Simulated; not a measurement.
# Mn8K8P8, r2SCAN: a self-consistent calculation at fixed positions

Program: an electronic-structure code (development build), plane waves with its own PAW datasets. The cell is a crystal's, with a point defect. It was generated, and needn't be a real material.

## Input

Lengths are in Å, energies in eV and positions fractional. Keys for the starting density, mixing and convergence are left out.

```yaml
crystal:
  lattice:
    - [8.352456, 4.096986, -0.039588]
    - [-0.070569, 8.33511, 0.082589]
    - [4.118458, 0.041719, 7.711384]
  atoms:
    - { symbol: Mn, position: [0.008794, 0.983422, 0.995363] }
    - { symbol: Mn, position: [0.007936, 0.498424, 0.991503] }
    - { symbol: Mn, position: [0.491851, 0.251294, 0.001247] }
    - { symbol: K, position: [0.493544, 0.753935, 0.009456] }
    - { symbol: Mn, position: [0.248985, 0.125331, 0.001994] }
    - { symbol: Mn, position: [0.243675, 0.61775, 0.002938] }
    - { symbol: Mn, position: [0.758409, 0.362867, 0.993143] }
    - { symbol: Mn, position: [0.751234, 0.870207, 0.99732] }
    - { symbol: P, position: [0.4094, 0.056992, 0.182774] }
    - { symbol: P, position: [0.410523, 0.544333, 0.17754] }
    - { symbol: P, position: [0.911372, 0.303422, 0.170892] }
    - { symbol: P, position: [0.91855, 0.801718, 0.176387] }
    - { symbol: P, position: [0.341311, 0.328313, 0.81812] }
    - { symbol: P, position: [0.332388, 0.841371, 0.831925] }
    - { symbol: P, position: [0.829165, 0.08889, 0.825738] }
    - { symbol: P, position: [0.846525, 0.584388, 0.824426] }
    - { symbol: K, position: [0.184715, 0.160583, 0.636344] }
    - { symbol: K, position: [0.173373, 0.668852, 0.653013] }
    - { symbol: K, position: [0.6943, 0.391272, 0.630121] }
    - { symbol: Mn, position: [0.680261, 0.910162, 0.640886] }
    - { symbol: K, position: [0.075408, 0.457998, 0.362248] }
    - { symbol: K, position: [0.072509, 0.966168, 0.367482] }
    - { symbol: K, position: [0.575391, 0.227881, 0.357761] }
    - { symbol: K, position: [0.559666, 0.713914, 0.357136] }
kpoints:
  mp_grid: { grid: [3, 3, 3], shift: [0.0, 0.5, 0.0] }
magnetization:
  spin_polarized: false
scf:
  occupations: { method: fermi_dirac }
  lower_state_search: "off"
hamiltonian:
  pseudopotentials: { kind: paw }
  xc: r2scan
basis:
  ecutwfc: 500
```

## Result

- Free energy: -49635.7978 eV per cell, -2068.1582 eV per atom (its zero depends on the PAW datasets)
- Energy extrapolated to zero smearing: -49635.3371 eV per cell
- Valence electrons: 232
- k-points at the start of the run: 14
- Spin: not polarised

Electrons near each atom are the smooth valence density's integral over a sphere (radii in Å: Mn 1.40, K 1.40, P 1.39). The spheres may overlap, only waves up to 11 Å⁻¹ are summed, and the values aren't ionic charges.

| Atom | Electrons |
|---|---|
| Mn 1 | 14.41 |
| Mn 2 | 14.40 |
| Mn 3 | 14.39 |
| K 4 | 8.37 |
| Mn 5 | 14.38 |
| Mn 6 | 14.38 |
| Mn 7 | 14.38 |
| Mn 8 | 14.34 |
| P 9 | 4.56 |
| P 10 | 4.54 |
| P 11 | 4.52 |
| P 12 | 4.51 |
| P 13 | 4.52 |
| P 14 | 4.54 |
| P 15 | 4.52 |
| P 16 | 4.54 |
| K 17 | 7.87 |
| K 18 | 7.89 |
| K 19 | 7.86 |
| Mn 20 | 13.74 |
| K 21 | 7.87 |
| K 22 | 7.87 |
| K 23 | 7.88 |
| K 24 | 7.87 |

Long-wave Fourier components of the smooth valence density, as the integral over the cell of the density times exp(-iG·r), in electrons:

| h k l | d, Å | Re | Im |
|---|---|---|---|
| 0 0 1 | 7.750 | 77.9 | 5.64 |
| 1 0 0 | 7.435 | 5.58 | 2.47 |
| 0 1 0 | 7.345 | 5.57 | -3.99 |
| 1 0 1 | 7.317 | 3.19 | -4.99 |
| 1 1 0 | 7.196 | -5.32 | 11.6 |
| 1 1 1 | 6.050 | -2.44 | 1.39 |
| 0 1 -1 | 6.002 | -1.17 | -11.2 |
| 0 1 1 | 4.845 | -5.93 | -1.62 |
| 1 1 -1 | 4.735 | 4.98 | 11.2 |
| 1 -1 1 | 4.608 | -4.56 | -11.3 |
| 2 1 1 | 4.554 | 8.89 | -1.29 |
| 1 0 -1 | 4.437 | 13.9 | -6.91 |
| 1 0 2 | 4.362 | 12.4 | 2.84 |
| 1 -1 0 | 4.306 | -1.19 | -1.17 |

This state isn't known to be the ground state. Spin polarisation was switched off, and a magnetic state may lie much lower.
